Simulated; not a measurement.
# Co2H6Ce2, PBE: a self-consistent calculation at fixed positions

Program: an electronic-structure code (development build), plane waves with its own PAW datasets. The cell is a known structure type with other elements put in, at an estimated volume. It was generated, and needn't be a real material.

## Input

Lengths are in Å, energies in eV and positions fractional. Keys for the starting density, mixing and convergence are left out.

```yaml
crystal:
  lattice:
    - [3.65585995, 3.65585995, 0.0]
    - [0.0, 3.65585995, 3.65585995]
    - [3.65585995, 0.0, 3.65585995]
  atoms:
    - { symbol: Co, position: [0.0, 0.0, 0.0], spin: 3.0 }
    - { symbol: Co, position: [0.5, 0.5, 0.5], spin: -3.0 }
    - { symbol: H, position: [0.25, 0.75, 0.25] }
    - { symbol: H, position: [0.75, 0.25, 0.75] }
    - { symbol: H, position: [0.25, 0.25, 0.75] }
    - { symbol: H, position: [0.75, 0.75, 0.25] }
    - { symbol: H, position: [0.25, 0.75, 0.75] }
    - { symbol: H, position: [0.75, 0.25, 0.25] }
    - { symbol: Ce, position: [0.25, 0.25, 0.25], spin: 1.0 }
    - { symbol: Ce, position: [0.75, 0.75, 0.75], spin: -1.0 }
kpoints:
  mp_grid: { grid: [4, 4, 4], shift: [0.0, 0.0, 0.0] }
magnetization:
  spin_polarized: true
scf:
  occupations: { method: fermi_dirac, width: 0.0103 }
hamiltonian:
  pseudopotentials: { kind: paw }
  xc: pbe
basis:
  ecutwfc: 420
```

## Result

- Free energy: -23502.2933 eV per cell, -2350.2293 eV per atom (its zero depends on the PAW datasets)
- Energy extrapolated to zero smearing: -23502.2915 eV per cell
- Valence electrons: 64
- k-points at the start of the run: 36 (the crystal's symmetry wasn't imposed)
- Spin: collinear
- Total spin moment of the cell: about 2.3 μB

Electrons near each atom are the smooth valence density's integral over a sphere (radii in Å: Co 1.39, H 0.66, Ce 1.40). The spheres may overlap, only waves up to 11 Å⁻¹ are summed, and the values aren't ionic charges. The spin moments are the program's own, from other spheres that don't overlap.

| Atom | Electrons | Spin moment, μB |
|---|---|---|
| Co 1 | 16.79 | 0.69 |
| Co 2 | 16.78 | -0.93 |
| H 3 | 0.67 | 0.00 |
| H 4 | 0.67 | 0.00 |
| H 5 | 0.67 | 0.00 |
| H 6 | 0.67 | 0.00 |
| H 7 | 0.67 | 0.00 |
| H 8 | 0.67 | 0.00 |
| Ce 9 | 9.48 | 0.92 |
| Ce 10 | 9.49 | 0.92 |

Long-wave Fourier components of the smooth valence density, as its integral over the cell times exp(-iG·r), in electrons:

| h k l | d, Å | Re | Im |
|---|---|---|---|
| 1 1 0 | 3.656 | 16.9 | 0.00 |
| 0 1 1 | 3.656 | 16.9 | 0.00 |
| 1 0 1 | 3.656 | 16.9 | 0.00 |
| 0 1 -1 | 2.585 | 28.8 | 0.00 |
| 1 0 -1 | 2.585 | 28.8 | 0.00 |
| 1 2 1 | 2.585 | 28.8 | 0.00 |
| 1 -1 0 | 2.585 | 28.8 | 0.00 |
| 2 1 1 | 2.585 | 28.8 | 0.00 |
| 1 1 2 | 2.585 | 28.8 | 0.00 |
| 0 2 0 | 2.111 | 13.3 | 0.00 |
| 2 0 0 | 2.111 | 13.3 | 0.00 |
| 0 0 2 | 2.111 | 13.3 | 0.00 |
| 2 2 2 | 2.111 | 13.3 | 0.00 |
| 2 2 0 | 1.828 | 21.6 | 0.00 |

This state isn't known to be the ground state. An open f shell has many self-consistent states, and a run often ends in a higher one.
